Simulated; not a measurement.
# LaB3, a composed functional: a self-consistent calculation at fixed positions

Program: an electronic-structure code (development build), plane waves with its own PAW datasets. The cell is a known structure type with other elements put in, at an estimated volume. It was generated, and needn't be a real material.

## Input

Lengths are in Å, energies in eV and positions fractional. Keys for the starting density, mixing and convergence are left out.

```yaml
crystal:
  lattice:
    - [3.684463, 0.0, 0.0]
    - [0.0, 3.684463, 0.0]
    - [0.0, 0.0, 3.684463]
  atoms:
    - { symbol: La, position: [0.0, 0.0, 0.0] }
    - { symbol: B, position: [0.0, 0.5, 0.5] }
    - { symbol: B, position: [0.5, 0.0, 0.5] }
    - { symbol: B, position: [0.5, 0.5, 0.0] }
kpoints:
  mp_grid: { grid: [5, 5, 5], shift: [0.0, 0.0, 0.0] }
magnetization:
  spin_polarized: false
scf:
  occupations: { method: tetrahedron }
  lower_state_search: "off"
hamiltonian:
  pseudopotentials: { kind: paw }
  xc: { exchange: { slater: 0.5, rpw86: 0.5 }, correlation: lda }
basis:
  ecutwfc: 420
```

## Result

- Free energy: -6685.2947 eV per cell, -1671.3237 eV per atom (its zero depends on the PAW datasets)
- Valence electrons: 20
- k-points at the start of the run: 10
- Spin: not polarised

Electrons near each atom are the smooth valence density's integral over a sphere (radii in Å: La 1.40, B 1.15). The spheres may overlap, only waves up to 11 Å⁻¹ are summed, and the values aren't ionic charges.

| Atom | Electrons |
|---|---|
| La 1 | 8.76 |
| B 2 | 2.46 |
| B 3 | 2.46 |
| B 4 | 2.46 |

Long-wave Fourier components of the smooth valence density, as its integral over the cell times exp(-iG·r), in electrons:

| h k l | d, Å | Re | Im |
|---|---|---|---|
| 0 0 1 | 3.684 | 3.85 | 0.00 |
| 0 1 0 | 3.684 | 3.85 | 0.00 |
| 1 0 0 | 3.684 | 3.85 | 0.00 |
| 0 1 1 | 2.605 | 2.05 | 0.00 |
| 0 1 -1 | 2.605 | 2.05 | 0.00 |
| 1 0 1 | 2.605 | 2.05 | 0.00 |
| 1 0 -1 | 2.605 | 2.05 | 0.00 |
| 1 1 0 | 2.605 | 2.05 | 0.00 |
| 1 -1 0 | 2.605 | 2.05 | 0.00 |
| 1 1 1 | 2.127 | 3.40 | 0.00 |
| 1 1 -1 | 2.127 | 3.40 | 0.00 |
| 1 -1 1 | 2.127 | 3.40 | 0.00 |
| 1 -1 -1 | 2.127 | 3.40 | 0.00 |
| 0 0 2 | 1.842 | 1.80 | 0.00 |

This state isn't known to be the ground state.
